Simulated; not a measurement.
# S4In4, r2SCAN with spin-orbit coupling: a self-consistent calculation at fixed positions

Program: an electronic-structure code (development build), plane waves with its own PAW datasets. The cell is a known structure type with other elements put in, then strained and with its atoms displaced. It was generated, and needn't be a real material.

## Input

Lengths are in Å, energies in eV and positions fractional. Keys for the starting density, mixing and convergence are left out.

```yaml
crystal:
  lattice:
    - [4.924453, -0.005344, -0.018757]
    - [-0.005746, 5.36005, -0.002981]
    - [1.84343, -0.006882, 8.617433]
  atoms:
    - { symbol: S, position: [0.142396, 0.393676, 0.163552] }
    - { symbol: S, position: [0.342249, 0.901692, 0.336658] }
    - { symbol: S, position: [0.854209, 0.608257, 0.83474] }
    - { symbol: S, position: [0.643137, 0.103001, 0.676357] }
    - { symbol: In, position: [0.224843, 0.039703, 0.151414] }
    - { symbol: In, position: [0.282227, 0.54131, 0.350618] }
    - { symbol: In, position: [0.785826, 0.957087, 0.8528] }
    - { symbol: In, position: [0.718307, 0.465549, 0.648424] }
kpoints:
  mp_grid: { grid: [4, 4, 2], shift: [0.0, 0.5, 0.0] }
magnetization:
  noncollinear: true
  spin_orbit: true
scf:
  occupations: { method: fermi_dirac }
hamiltonian:
  pseudopotentials: { kind: paw_fr }
  xc: r2scan
basis:
  ecutwfc: 500
```

## Result

- Free energy: -26015.8653 eV per cell, -3251.9832 eV per atom (its zero depends on the PAW datasets)
- Energy extrapolated to zero smearing: -26015.8302 eV per cell
- Valence electrons: 76
- k-points at the start of the run: 16
- Spin: spinor wavefunctions, with every site's spin moment under 0.01 μB

Electrons near each atom are the smooth valence density's integral over a sphere (radii in Å: S 1.32, In 1.40). The spheres may overlap, only waves up to 11 Å⁻¹ are summed, and the values aren't ionic charges.

| Atom | Electrons |
|---|---|
| S 1 | 6.13 |
| S 2 | 6.23 |
| S 3 | 6.26 |
| S 4 | 6.16 |
| In 5 | 12.44 |
| In 6 | 12.28 |
| In 7 | 12.49 |
| In 8 | 12.27 |

Long-wave Fourier components of the smooth valence density, as the integral over the cell of the density times exp(-iG·r), in electrons:

| h k l | d, Å | Re | Im |
|---|---|---|---|
| 0 0 1 | 8.624 | 0.26 | 0.02 |
| 0 1 0 | 5.360 | 0.11 | 0.58 |
| 1 0 0 | 4.819 | 0.10 | -0.28 |
| 1 0 1 | 4.632 | -33.7 | 0.52 |
| 0 1 -1 | 4.555 | 16.4 | -0.04 |
| 0 1 1 | 4.550 | 15.4 | -0.36 |
| 0 0 2 | 4.312 | -19.4 | 0.44 |
| 1 0 -1 | 3.881 | 47.7 | 0.26 |
| 1 0 2 | 3.602 | 0.13 | 0.72 |
| 1 -1 0 | 3.587 | 0.33 | -0.75 |
| 1 1 0 | 3.580 | -0.58 | -0.17 |
| 1 -1 1 | 3.509 | 13.2 | 0.93 |
| 1 1 1 | 3.500 | -14.2 | 0.39 |
| 0 1 -2 | 3.362 | 13.9 | -0.32 |

This state isn't known to be the ground state.
